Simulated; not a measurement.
# La2Pd2Ce2O6, r2SCAN +U: a self-consistent calculation at fixed positions

Program: an electronic-structure code (development build), plane waves with its own PAW datasets. The cell is a known structure type with other elements put in, then strained and with its atoms displaced. It was generated, and needn't be a real material.

## Input

Lengths are in Å, energies in eV and positions fractional. Keys for the starting density, mixing and convergence are left out.

```yaml
crystal:
  lattice:
    - [0.036371, 3.902861, -0.03089]
    - [6.41743, -1.890158, 0.042781]
    - [1.895196, 0.07389, -6.934716]
  atoms:
    - { symbol: La, position: [0.653631, 0.298862, 0.922034] }
    - { symbol: La, position: [0.351532, 0.699257, 0.086055] }
    - { symbol: Pd, position: [0.019438, 0.016294, 0.223516], spin: 1.0 }
    - { symbol: Pd, position: [0.983519, 0.990082, 0.776826], spin: -1.0 }
    - { symbol: Ce, position: [0.354985, 0.712669, 0.568714], spin: -1.0 }
    - { symbol: Ce, position: [0.647219, 0.280998, 0.434681], spin: 1.0 }
    - { symbol: O, position: [0.815484, 0.665773, 0.867077] }
    - { symbol: O, position: [0.160882, 0.338926, 0.131712] }
    - { symbol: O, position: [0.485041, 0.98326, 0.793877] }
    - { symbol: O, position: [0.512565, 0.0079, 0.209232] }
    - { symbol: O, position: [0.154573, 0.305234, 0.707662] }
    - { symbol: O, position: [0.841021, 0.689842, 0.292788] }
kpoints:
  mp_grid: { grid: [5, 3, 3], shift: [0.5, 0.5, 0.0] }
magnetization:
  spin_polarized: true
scf:
  occupations: { method: fermi_dirac }
hamiltonian:
  pseudopotentials: { kind: paw }
  xc: r2scan
  hubbard:
    sites:
      - { species: Ce, l: f, u_eff: 6.9 }
      - { species: Pd, l: d, u_eff: 2.94 }
    projectors: all-electron-ortho-atomic
basis:
  ecutwfc: 500
```

## Result

- Free energy: -43099.2585 eV per cell, -3591.6049 eV per atom (its zero depends on the PAW datasets)
- Energy extrapolated to zero smearing: -43099.2091 eV per cell
- Valence electrons: 118
- k-points at the start of the run: 23
- Spin: collinear
- Total spin moment of the cell: about 0.0 μB

Electrons near each atom are the smooth valence density's integral over a sphere (radii in Å: La 1.40, Pd 1.40, Ce 1.40, O 0.95). The spheres may overlap, only waves up to 11 Å⁻¹ are summed, and the values aren't ionic charges. The spin moments are the program's own, from other spheres that don't overlap.

| Atom | Electrons | Spin moment, μB |
|---|---|---|
| La 1 | 8.42 | -0.01 |
| La 2 | 8.45 | 0.01 |
| Pd 3 | 18.07 | 0.01 |
| Pd 4 | 18.13 | -0.01 |
| Ce 5 | 9.28 | -1.03 |
| Ce 6 | 9.29 | 1.03 |
| O 7 | 5.74 | -0.01 |
| O 8 | 5.76 | 0.01 |
| O 9 | 5.84 | 0.00 |
| O 10 | 5.85 | 0.00 |
| O 11 | 5.74 | -0.01 |
| O 12 | 5.72 | 0.00 |

Long-wave Fourier components of the smooth valence density, as its integral over the cell times exp(-iG·r), in electrons:

| h k l | d, Å | Re | Im |
|---|---|---|---|
| 0 0 1 | 6.942 | 10.8 | -0.20 |
| 0 1 0 | 6.215 | 24.4 | -0.40 |
| 0 1 1 | 5.374 | 4.50 | 0.18 |
| 0 1 -1 | 4.129 | 4.06 | -0.22 |
| 1 0 0 | 3.738 | 13.1 | 0.26 |
| 1 -1 0 | 3.708 | 13.5 | 1.31 |
| 0 0 2 | 3.471 | -29.1 | -0.19 |
| 0 1 2 | 3.433 | -29.7 | 0.20 |
| 1 0 1 | 3.427 | 3.37 | -0.01 |
| 1 -1 -1 | 3.358 | 6.42 | -0.32 |
| 1 -1 1 | 3.189 | 3.01 | 0.94 |
| 1 0 -1 | 3.170 | 4.98 | 0.40 |
| 0 2 1 | 3.158 | 1.19 | 0.24 |
| 0 2 0 | 3.107 | 5.97 | -0.99 |

This state isn't known to be the ground state. An open f shell has many self-consistent states, and a run often ends in a higher one.
